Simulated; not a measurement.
# Os4B8Si, r2SCAN: a self-consistent calculation at fixed positions

Program: an electronic-structure code (development build), plane waves with its own PAW datasets. The cell is a crystal's, with a point defect. It was generated, and needn't be a real material.

## Input

Lengths are in Å, energies in eV and positions fractional. Keys for the starting density, mixing and convergence are left out.

```yaml
crystal:
  lattice:
    - [5.164667, -0.00111, -0.058961]
    - [-0.001361, 6.065194, 0.09266]
    - [-0.051308, 0.065753, 4.364538]
  atoms:
    - { symbol: Os, position: [0.996016, 0.002333, 0.166081] }
    - { symbol: Os, position: [0.003784, 0.49418, 0.152193] }
    - { symbol: Os, position: [0.497464, 0.246941, 0.842775] }
    - { symbol: Os, position: [0.508273, 0.753305, 0.868638] }
    - { symbol: B, position: [0.808533, 0.990025, 0.628583] }
    - { symbol: B, position: [0.785189, 0.489746, 0.613585] }
    - { symbol: B, position: [0.210323, 0.969653, 0.608788] }
    - { symbol: B, position: [0.189489, 0.489409, 0.654295] }
    - { symbol: B, position: [0.309237, 0.250258, 0.373884] }
    - { symbol: B, position: [0.311472, 0.764732, 0.360214] }
    - { symbol: B, position: [0.703867, 0.25159, 0.342279] }
    - { symbol: B, position: [0.717122, 0.769672, 0.376874] }
    - { symbol: Si, position: [0.942325, 0.229999, 0.559809] }
kpoints:
  mp_grid: { grid: [4, 3, 4], shift: [0.5, 0.0, 0.0] }
magnetization:
  spin_polarized: false
scf:
  occupations: { method: cold, width: 0.2986 }
  lower_state_search: "off"
hamiltonian:
  pseudopotentials: { kind: paw }
  xc: r2scan
basis:
  ecutwfc: 500
```

## Result

- Free energy: -47469.6838 eV per cell, -3651.5141 eV per atom (its zero depends on the PAW datasets)
- Energy extrapolated to zero smearing: -47469.6788 eV per cell
- Valence electrons: 92
- k-points at the start of the run: 24
- Spin: not polarised

Electrons near each atom are the smooth valence density's integral over a sphere (radii in Å: Os 1.40, B 1.15, Si 1.40). The spheres may overlap, only waves up to 11 Å⁻¹ are summed, and the values aren't ionic charges.

| Atom | Electrons |
|---|---|
| Os 1 | 15.18 |
| Os 2 | 14.96 |
| Os 3 | 14.92 |
| Os 4 | 14.77 |
| B 5 | 3.46 |
| B 6 | 3.17 |
| B 7 | 3.09 |
| B 8 | 2.91 |
| B 9 | 2.99 |
| B 10 | 2.86 |
| B 11 | 3.53 |
| B 12 | 2.92 |
| Si 13 | 6.27 |

Long-wave Fourier components of the smooth valence density, as its integral over the cell times exp(-iG·r), in electrons:

| h k l | d, Å | Re | Im |
|---|---|---|---|
| 0 1 0 | 6.063 | 1.38 | -3.36 |
| 1 0 0 | 5.164 | 2.32 | 1.69 |
| 0 0 1 | 4.362 | 14.7 | -0.97 |
| 1 1 0 | 3.931 | -0.12 | -1.55 |
| 1 -1 0 | 3.931 | -0.47 | 2.78 |
| 0 1 1 | 3.593 | -0.32 | 1.78 |
| 0 1 -1 | 3.491 | -2.07 | 2.81 |
| 1 0 -1 | 3.371 | -2.78 | 29.1 |
| 1 0 1 | 3.295 | -3.00 | -29.6 |
| 0 2 0 | 3.032 | -1.21 | 1.88 |
| 1 -1 -1 | 2.976 | -1.38 | 1.23 |
| 1 1 1 | 2.923 | -2.59 | -1.07 |
| 1 1 -1 | 2.917 | -0.89 | 1.18 |
| 1 -1 1 | 2.868 | 0.64 | 0.86 |

This state isn't known to be the ground state.
